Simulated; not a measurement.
# Sm2Pb4, BLYP: a self-consistent calculation at fixed positions

Program: an electronic-structure code (development build), plane waves with its own PAW datasets. The cell is a known structure type with other elements put in, at an estimated volume. It was generated, and needn't be a real material.

## Input

Lengths are in Å, energies in eV and positions fractional. Keys for the starting density, mixing and convergence are left out.

```yaml
crystal:
  lattice:
    - [0.0, 6.15148821, 0.0]
    - [7.58647428, -3.07574411, 0.0]
    - [3.28479721, 0.0, -7.01228489]
  atoms:
    - { symbol: Sm, position: [0.818, 0.636, 0.631] }
    - { symbol: Sm, position: [0.182, 0.364, 0.369] }
    - { symbol: Pb, position: [0.145, 0.29, 0.895] }
    - { symbol: Pb, position: [0.855, 0.71, 0.105] }
    - { symbol: Pb, position: [0.524, 0.048, 0.743] }
    - { symbol: Pb, position: [0.476, 0.952, 0.257] }
kpoints:
  mp_grid: { grid: [3, 3, 3], shift: [0.0, 0.0, 0.0] }
magnetization:
  spin_polarized: false
scf:
  occupations: { method: fermi_dirac }
  lower_state_search: "off"
hamiltonian:
  pseudopotentials: { kind: paw }
  xc: blyp
basis:
  ecutwfc: 420
```

## Result

- Free energy: -64259.1119 eV per cell, -10709.8520 eV per atom (its zero depends on the PAW datasets)
- Energy extrapolated to zero smearing: -64258.6751 eV per cell
- Valence electrons: 88
- k-points at the start of the run: 10
- Spin: not polarised

Electrons near each atom are the smooth valence density's integral over a sphere (radii in Å: Sm 1.40, Pb 1.40). The spheres may overlap, only waves up to 11 Å⁻¹ are summed, and the values aren't ionic charges.

| Atom | Electrons |
|---|---|
| Sm 1 | 13.56 |
| Sm 2 | 13.56 |
| Pb 3 | 11.90 |
| Pb 4 | 11.90 |
| Pb 5 | 11.86 |
| Pb 6 | 11.86 |

Long-wave Fourier components of the smooth valence density, as its integral over the cell times exp(-iG·r), in electrons:

| h k l | d, Å | Re | Im |
|---|---|---|---|
| 0 0 1 | 7.012 | -0.38 | 0.00 |
| 0 1 0 | 6.870 | -0.80 | 0.00 |
| 0 1 1 | 6.467 | 12.9 | 0.00 |
| 1 0 0 | 5.614 | 2.02 | 0.00 |
| 1 -1 0 | 5.614 | 2.02 | 0.00 |
| 1 0 1 | 4.808 | -4.23 | 0.00 |
| 1 -1 -1 | 4.808 | -4.23 | 0.00 |
| 1 0 -1 | 4.053 | 12.2 | 0.00 |
| 1 -1 1 | 4.053 | 12.2 | 0.00 |
| 0 1 2 | 3.854 | 14.8 | 0.00 |
| 1 1 1 | 3.834 | 1.87 | 0.00 |
| 1 -2 -1 | 3.834 | 1.87 | 0.00 |
| 0 2 1 | 3.783 | 8.58 | 0.00 |
| 1 1 0 | 3.674 | -52.2 | 0.00 |

This state isn't known to be the ground state.
